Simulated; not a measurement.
# Ba2P2Ag2, r2SCAN: a self-consistent calculation at fixed positions

Program: an electronic-structure code (development build), plane waves with its own PAW datasets. The cell is strained, with displaced atoms. It was generated, and needn't be a real material.

## Input

Lengths are in Å, energies in eV and positions fractional. Keys for the starting density, mixing and convergence are left out.

```yaml
crystal:
  lattice:
    - [2.31757, 3.99843, -0.102419]
    - [-2.254946, 3.962274, -0.021549]
    - [-0.15879, -0.140535, 8.96431]
  atoms:
    - { symbol: Ba, position: [0.026423, 0.993405, 0.985982] }
    - { symbol: Ba, position: [0.003805, 0.938094, 0.495615] }
    - { symbol: P, position: [0.306207, 0.368235, 0.260213] }
    - { symbol: P, position: [0.629955, 0.693531, 0.744925] }
    - { symbol: Ag, position: [0.291189, 0.336553, 0.740385] }
    - { symbol: Ag, position: [0.685945, 0.640895, 0.281839] }
kpoints:
  mp_grid: { grid: [5, 5, 2], shift: [0.5, 0.0, 0.0] }
magnetization:
  spin_polarized: false
scf:
  occupations: { method: fermi_dirac }
  lower_state_search: "off"
hamiltonian:
  pseudopotentials: { kind: paw }
  xc: r2scan
basis:
  ecutwfc: 500
```

## Result

- Free energy: -28659.9404 eV per cell, -4776.6567 eV per atom (its zero depends on the PAW datasets)
- Energy extrapolated to zero smearing: -28659.9393 eV per cell
- Valence electrons: 68
- k-points at the start of the run: 26
- Spin: not polarised

Electrons near each atom are the smooth valence density's integral over a sphere (radii in Å: Ba 1.40, P 1.39, Ag 1.40). The spheres may overlap, only waves up to 11 Å⁻¹ are summed, and the values aren't ionic charges.

| Atom | Electrons |
|---|---|
| Ba 1 | 7.33 |
| Ba 2 | 7.40 |
| P 3 | 4.44 |
| P 4 | 4.44 |
| Ag 5 | 18.13 |
| Ag 6 | 18.13 |

Long-wave Fourier components of the smooth valence density, as the integral over the cell of the density times exp(-iG·r), in electrons:

| h k l | d, Å | Re | Im |
|---|---|---|---|
| 0 0 1 | 8.957 | -5.18 | 0.83 |
| 0 0 2 | 4.479 | -25.0 | 5.79 |
| 1 0 0 | 3.989 | -2.45 | -2.31 |
| 1 1 0 | 3.979 | -10.0 | -1.28 |
| 0 1 0 | 3.938 | -10.2 | 1.55 |
| 1 0 -1 | 3.708 | -21.1 | -3.58 |
| 1 1 -1 | 3.678 | 20.1 | 2.67 |
| 0 1 1 | 3.625 | 21.3 | -0.35 |
| 1 1 1 | 3.595 | -15.5 | -3.43 |
| 0 1 -1 | 3.585 | -15.9 | -5.52 |
| 1 0 1 | 3.583 | 23.5 | -1.10 |
| 1 0 -2 | 3.049 | 22.4 | 1.95 |
| 1 1 -2 | 3.021 | 17.2 | 2.64 |
| 0 0 3 | 2.986 | 9.74 | -1.43 |

This state isn't known to be the ground state.
